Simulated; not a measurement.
# Sr2SbMnO6, PBE: a self-consistent calculation at fixed positions

Program: an electronic-structure code (development build), plane waves with its own PAW datasets. The cell is disordered. It was generated, and needn't be a real material.

## Input

Lengths are in Å, energies in eV and positions fractional. Keys for the starting density, mixing and convergence are left out.

```yaml
crystal:
  lattice:
    - [4.353425, 0.311677, -0.355166]
    - [-0.610524, 5.104342, 0.724655]
    - [-0.387861, 0.197077, 5.742737]
  atoms:
    - { symbol: Sr, position: [0.455951, 0.823246, 0.661367] }
    - { symbol: Sr, position: [0.017809, 0.680635, 0.07747] }
    - { symbol: Sb, position: [0.205269, 0.162481, 0.24199] }
    - { symbol: Mn, position: [0.789957, 0.302011, 0.467733] }
    - { symbol: O, position: [0.550809, 0.630157, 0.267699] }
    - { symbol: O, position: [0.563911, 0.147469, 0.036803] }
    - { symbol: O, position: [0.894823, 0.139791, 0.925124] }
    - { symbol: O, position: [0.676038, 0.397751, 0.838198] }
    - { symbol: O, position: [0.386758, 0.356795, 0.619218] }
    - { symbol: O, position: [0.926893, 0.916008, 0.470475] }
kpoints:
  mp_grid: { grid: [4, 4, 3], shift: [0.5, 0.0, 0.5] }
magnetization:
  spin_polarized: false
scf:
  occupations: { method: fermi_dirac }
  lower_state_search: "off"
hamiltonian:
  pseudopotentials: { kind: paw }
  xc: pbe
basis:
  ecutwfc: 420
```

## Result

- Free energy: -20862.3398 eV per cell, -2086.2340 eV per atom (its zero depends on the PAW datasets)
- Energy extrapolated to zero smearing: -20862.1859 eV per cell
- Valence electrons: 86
- k-points at the start of the run: 24
- Spin: not polarised

Electrons near each atom are the smooth valence density's integral over a sphere (radii in Å: Sr 1.40, Sb 1.40, Mn 1.40, O 0.95). The spheres may overlap, only waves up to 11 Å⁻¹ are summed, and the values aren't ionic charges.

| Atom | Electrons |
|---|---|
| Sr 1 | 8.25 |
| Sr 2 | 8.34 |
| Sb 3 | 13.47 |
| Mn 4 | 14.47 |
| O 5 | 5.56 |
| O 6 | 5.57 |
| O 7 | 5.65 |
| O 8 | 5.58 |
| O 9 | 5.52 |
| O 10 | 5.63 |

Long-wave Fourier components of the smooth valence density, as the integral over the cell of the density times exp(-iG·r), in electrons:

| h k l | d, Å | Re | Im |
|---|---|---|---|
| 0 0 1 | 5.611 | -6.77 | -9.36 |
| 0 1 0 | 5.103 | 2.29 | -18.6 |
| 1 0 0 | 4.330 | -0.88 | 8.95 |
| 0 1 1 | 4.153 | -1.02 | 0.49 |
| 1 0 -1 | 3.681 | 9.03 | 4.06 |
| 0 1 -1 | 3.485 | 5.03 | 6.50 |
| 1 -1 0 | 3.357 | 0.99 | -5.02 |
| 1 1 0 | 3.249 | 11.7 | -7.50 |
| 1 0 1 | 3.221 | -4.74 | -11.5 |
| 1 -1 -1 | 3.210 | 1.98 | 4.89 |
| 1 1 1 | 2.822 | -12.0 | 13.5 |
| 0 0 2 | 2.805 | 5.71 | -0.90 |
| 1 1 -1 | 2.802 | -2.16 | -0.09 |
| 0 1 2 | 2.662 | 10.1 | -6.34 |

This state isn't known to be the ground state. Spin polarisation was switched off, and a magnetic state may lie much lower.
